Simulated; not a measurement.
# Rb2Tl6S4, PBEsol: a self-consistent calculation at fixed positions

Program: an electronic-structure code (development build), plane waves with its own PAW datasets. The cell is a known structure type with other elements put in, at an estimated volume. It was generated, and needn't be a real material.

## Input

Lengths are in Å, energies in eV and positions fractional. Keys for the starting density, mixing and convergence are left out.

```yaml
crystal:
  lattice:
    - [0.0, 4.397139, 0.0]
    - [8.263742, -2.198569, 0.0]
    - [3.530553, 0.0, -8.638441]
  atoms:
    - { symbol: Rb, position: [0.1354, 0.2708, 0.9574] }
    - { symbol: Rb, position: [0.8646, 0.7292, 0.0426] }
    - { symbol: Tl, position: [0.5942, 0.1884, 0.3623] }
    - { symbol: Tl, position: [0.4058, 0.8116, 0.6377] }
    - { symbol: Tl, position: [0.689, 0.378, 0.5705] }
    - { symbol: Tl, position: [0.311, 0.622, 0.4295] }
    - { symbol: Tl, position: [0.0609, 0.1218, 0.5968] }
    - { symbol: Tl, position: [0.9391, 0.8782, 0.4032] }
    - { symbol: S, position: [0.477, 0.954, 0.2485] }
    - { symbol: S, position: [0.523, 0.046, 0.7515] }
    - { symbol: S, position: [0.1921, 0.3842, 0.3247] }
    - { symbol: S, position: [0.8079, 0.6158, 0.6753] }
kpoints:
  mp_grid: { grid: [4, 3, 2], shift: [0.0, 0.0, 0.5] }
magnetization:
  spin_polarized: false
scf:
  occupations: { method: cold, width: 0.0101 }
  lower_state_search: "off"
hamiltonian:
  pseudopotentials: { kind: paw }
  xc: pbesol
basis:
  ecutwfc: 420
```

## Result

- Free energy: -77745.3023 eV per cell, -6478.7752 eV per atom (its zero depends on the PAW datasets)
- Energy extrapolated to zero smearing: -77745.3022 eV per cell
- Valence electrons: 120
- k-points at the start of the run: 12
- Spin: not polarised

Electrons near each atom are the smooth valence density's integral over a sphere (radii in Å: Rb 1.40, Tl 1.40, S 1.32). The spheres may overlap, only waves up to 11 Å⁻¹ are summed, and the values aren't ionic charges.

| Atom | Electrons |
|---|---|
| Rb 1 | 7.44 |
| Rb 2 | 7.44 |
| Tl 3 | 11.51 |
| Tl 4 | 11.51 |
| Tl 5 | 11.52 |
| Tl 6 | 11.52 |
| Tl 7 | 11.53 |
| Tl 8 | 11.53 |
| S 9 | 5.43 |
| S 10 | 5.43 |
| S 11 | 5.40 |
| S 12 | 5.40 |

Long-wave Fourier components of the smooth valence density, as its integral over the cell times exp(-iG·r), in electrons:

| h k l | d, Å | Re | Im |
|---|---|---|---|
| 0 0 1 | 8.638 | -46.0 | 0.00 |
| 0 1 0 | 7.649 | 9.10 | 0.00 |
| 0 1 1 | 7.247 | -2.03 | 0.00 |
| 0 1 -1 | 4.883 | -2.40 | 0.00 |
| 0 1 2 | 4.574 | -5.11 | 0.00 |
| 0 0 2 | 4.319 | 12.3 | 0.00 |
| 1 0 0 | 4.226 | -2.65 | 0.00 |
| 1 -1 0 | 4.226 | -2.66 | 0.00 |
| 0 2 1 | 4.122 | -0.21 | 0.00 |
| 1 -1 -1 | 3.963 | 6.66 | 0.00 |
| 1 0 1 | 3.963 | 6.66 | 0.00 |
| 0 2 0 | 3.825 | -14.1 | 0.00 |
| 1 0 -1 | 3.649 | 8.07 | 0.00 |
| 1 -1 1 | 3.649 | 8.07 | 0.00 |

This state isn't known to be the ground state.
